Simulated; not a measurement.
# HoNiSi, PBE +U: a self-consistent calculation at fixed positions

Program: an electronic-structure code (development build), plane waves with its own PAW datasets. The cell is a known structure type with other elements put in, at an estimated volume. It was generated, and needn't be a real material.

## Input

Lengths are in Å, energies in eV and positions fractional. Keys for the starting density, mixing and convergence are left out.

```yaml
crystal:
  lattice:
    - [0.0, 2.97069235, 2.97069235]
    - [2.97069235, 0.0, 2.97069235]
    - [2.97069235, 2.97069235, 0.0]
  atoms:
    - { symbol: Ho, position: [0.5, 0.5, 0.5], spin: 4.0 }
    - { symbol: Ni, position: [0.25, 0.25, 0.25], spin: -2.0 }
    - { symbol: Si, position: [0.0, 0.0, 0.0] }
kpoints:
  mp_grid: { grid: [5, 5, 5], shift: [0.0, 0.0, 0.0] }
magnetization:
  spin_polarized: true
scf:
  occupations: { method: fermi_dirac, width: 0.0369 }
hamiltonian:
  pseudopotentials: { kind: paw }
  xc: pbe
  hubbard:
    projectors: all-electron-ortho-atomic
    sites:
      - { species: Ho, l: f, u: 4.09, j: 0.56 }
      - { species: Ni, l: d, u: 6.99, j: 0.64 }
basis:
  ecutwfc: 420
```

## Result

- Free energy: -17793.5670 eV per cell, -5931.1890 eV per atom (its zero depends on the PAW datasets)
- Energy extrapolated to zero smearing: -17793.5644 eV per cell
- Valence electrons: 43
- k-points at the start of the run: 63 (the crystal's symmetry wasn't imposed)
- Spin: collinear
- Total spin moment of the cell: about 3.1 μB

Electrons near each atom are the smooth valence density's integral over a sphere (radii in Å: Ho 1.40, Ni 1.38, Si 1.40). The spheres may overlap, only waves up to 11 Å⁻¹ are summed, and the values aren't ionic charges. The spin moments are the program's own, from other spheres that don't overlap.

| Atom | Electrons | Spin moment, μB |
|---|---|---|
| Ho 1 | 19.11 | 4.00 |
| Ni 2 | 18.03 | -0.91 |
| Si 3 | 3.47 | -0.03 |

Long-wave Fourier components of the smooth valence density, as the integral over the cell of the density times exp(-iG·r), in electrons:

| h k l | d, Å | Re | Im |
|---|---|---|---|
| 0 0 1 | 3.430 | -13.1 | -14.4 |
| 0 1 0 | 3.430 | -13.1 | -14.4 |
| 1 0 0 | 3.430 | -13.1 | -14.4 |
| 1 1 1 | 3.430 | -13.1 | 14.4 |
| 0 1 1 | 2.971 | 0.77 | 0.00 |
| 1 0 1 | 2.971 | 0.84 | 0.00 |
| 1 1 0 | 2.971 | 0.84 | 0.00 |
| 1 2 1 | 2.101 | 20.8 | 0.00 |
| 2 1 1 | 2.101 | 20.7 | 0.00 |
| 0 1 -1 | 2.101 | 20.7 | 0.00 |
| 1 0 -1 | 2.101 | 20.8 | 0.00 |
| 1 1 2 | 2.101 | 20.8 | 0.00 |
| 1 -1 0 | 2.101 | 20.8 | 0.00 |
| 0 1 2 | 1.791 | -8.13 | 9.54 |

This state isn't known to be the ground state. An open f shell has many self-consistent states, and a run often ends in a higher one.
